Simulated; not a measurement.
# F6I2SbSn3, r2SCAN: a self-consistent calculation at fixed positions

Program: an electronic-structure code (development build), plane waves with its own PAW datasets. The cell is a crystal's, with a point defect. It was generated, and needn't be a real material.

## Input

Lengths are in Å, energies in eV and positions fractional. Keys for the starting density, mixing and convergence are left out.

```yaml
crystal:
  lattice:
    - [-0.057431, 4.259718, 0.185086]
    - [6.413773, -2.218561, -0.162868]
    - [0.097294, -0.395495, -9.457953]
  atoms:
    - { symbol: F, position: [0.213356, 0.416178, 0.463947] }
    - { symbol: F, position: [0.781562, 0.579585, 0.967196] }
    - { symbol: F, position: [0.182111, 0.412792, 0.034785] }
    - { symbol: F, position: [0.791649, 0.582426, 0.531126] }
    - { symbol: I, position: [0.001719, 0.028708, 0.750064] }
    - { symbol: I, position: [0.972472, 0.972889, 0.255712] }
    - { symbol: F, position: [0.27899, 0.58083, 0.748958] }
    - { symbol: F, position: [0.721567, 0.422287, 0.248577] }
    - { symbol: Sb, position: [0.382925, 0.72377, 0.55572] }
    - { symbol: Sn, position: [0.64144, 0.281706, 0.058801] }
    - { symbol: Sn, position: [0.357297, 0.719401, 0.942127] }
    - { symbol: Sn, position: [0.628306, 0.275722, 0.440427] }
kpoints:
  mp_grid: { grid: [5, 3, 2], shift: [0.5, 0.0, 0.5] }
magnetization:
  spin_polarized: false
scf:
  occupations: { method: fermi_dirac }
  lower_state_search: "off"
hamiltonian:
  pseudopotentials: { kind: paw }
  xc: r2scan
basis:
  ecutwfc: 500
```

## Result

- Free energy: -44531.8419 eV per cell, -3710.9868 eV per atom (its zero depends on the PAW datasets)
- Energy extrapolated to zero smearing: -44531.7717 eV per cell
- Valence electrons: 133
- k-points at the start of the run: 15
- Spin: not polarised

Electrons near each atom are the smooth valence density's integral over a sphere (radii in Å: F 0.96, I 1.40, Sb 1.40, Sn 1.40). The spheres may overlap, only waves up to 11 Å⁻¹ are summed, and the values aren't ionic charges.

| Atom | Electrons |
|---|---|
| F 1 | 6.76 |
| F 2 | 6.79 |
| F 3 | 6.78 |
| F 4 | 6.75 |
| I 5 | 15.09 |
| I 6 | 15.11 |
| F 7 | 6.79 |
| F 8 | 6.80 |
| Sb 9 | 12.90 |
| Sn 10 | 12.24 |
| Sn 11 | 12.15 |
| Sn 12 | 12.16 |

Long-wave Fourier components of the smooth valence density, as its integral over the cell times exp(-iG·r), in electrons:

| h k l | d, Å | Re | Im |
|---|---|---|---|
| 0 0 1 | 9.431 | -1.49 | -0.34 |
| 0 1 0 | 6.382 | -13.6 | 0.50 |
| 0 1 1 | 5.334 | -21.0 | -0.94 |
| 0 1 -1 | 5.238 | 18.8 | -1.47 |
| 0 0 2 | 4.715 | 16.1 | 0.76 |
| 1 -1 0 | 4.062 | 2.38 | 3.19 |
| 1 0 0 | 3.999 | 2.04 | 2.35 |
| 1 -1 -1 | 3.855 | 17.5 | -0.92 |
| 0 1 2 | 3.829 | -37.0 | 1.66 |
| 1 0 -1 | 3.783 | -16.9 | 0.74 |
| 0 1 -2 | 3.757 | -37.1 | -0.13 |
| 1 -1 1 | 3.618 | -20.9 | -0.82 |
| 1 0 1 | 3.588 | 21.0 | 0.15 |
| 1 -1 -2 | 3.219 | -29.7 | -2.06 |

This state isn't known to be the ground state.
